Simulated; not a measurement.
# Rh2Be2As2, r2SCAN: a self-consistent calculation at fixed positions

Program: an electronic-structure code (development build), plane waves with its own PAW datasets. The cell is a known structure type with other elements put in, at an estimated volume. It was generated, and needn't be a real material.

## Input

Lengths are in Å, energies in eV and positions fractional. Keys for the starting density, mixing and convergence are left out.

```yaml
crystal:
  lattice:
    - [3.607393, 0.0, 0.0]
    - [-1.803697, 3.124097, 0.0]
    - [0.0, 0.0, 8.449988]
  atoms:
    - { symbol: Rh, position: [0.0, 0.0, 0.0] }
    - { symbol: Rh, position: [0.0, 0.0, 0.5] }
    - { symbol: Be, position: [0.3333, 0.6667, 0.75] }
    - { symbol: Be, position: [0.6666, 0.3333, 0.25] }
    - { symbol: As, position: [0.3333, 0.6667, 0.25] }
    - { symbol: As, position: [0.6666, 0.3333, 0.75] }
kpoints:
  mp_grid: { grid: [6, 6, 2], shift: [0.0, 0.0, 0.0] }
magnetization:
  spin_polarized: false
scf:
  occupations: { method: fermi_dirac, width: 0.0128 }
  lower_state_search: "off"
hamiltonian:
  pseudopotentials: { kind: paw }
  xc: r2scan
basis:
  ecutwfc: 500
```

## Result

- Free energy: -22743.6710 eV per cell, -3790.6118 eV per atom (its zero depends on the PAW datasets)
- Energy extrapolated to zero smearing: -22743.6683 eV per cell
- Valence electrons: 68
- k-points at the start of the run: 26
- Spin: not polarised

Electrons near each atom are the smooth valence density's integral over a sphere (radii in Å: Rh 1.40, Be 1.31, As 1.40). The spheres may overlap, only waves up to 11 Å⁻¹ are summed, and the values aren't ionic charges.

| Atom | Electrons |
|---|---|
| Rh 1 | 15.86 |
| Rh 2 | 15.86 |
| Be 3 | 2.43 |
| Be 4 | 2.43 |
| As 5 | 14.37 |
| As 6 | 14.37 |

Long-wave Fourier components of the smooth valence density, as its integral over the cell times exp(-iG·r), in electrons:

| h k l | d, Å | Re | Im |
|---|---|---|---|
| 0 0 2 | 4.225 | 0.45 | 0.00 |
| 0 1 0 | 3.124 | 11.2 | 0.00 |
| 1 0 0 | 3.124 | 11.2 | 0.00 |
| 1 -1 0 | 3.124 | 11.2 | 0.00 |
| 0 1 1 | 2.930 | 16.2 | 0.00 |
| 0 1 -1 | 2.930 | -16.2 | 0.00 |
| 1 0 1 | 2.930 | -16.2 | -0.01 |
| 1 0 -1 | 2.930 | 16.2 | 0.01 |
| 1 -1 1 | 2.930 | 16.2 | 0.01 |
| 1 -1 -1 | 2.930 | -16.2 | -0.01 |
| 0 1 2 | 2.512 | 27.2 | 0.00 |
| 0 1 -2 | 2.512 | 27.2 | 0.00 |
| 1 0 2 | 2.512 | 27.2 | 0.00 |
| 1 0 -2 | 2.512 | 27.2 | 0.00 |

This state isn't known to be the ground state.
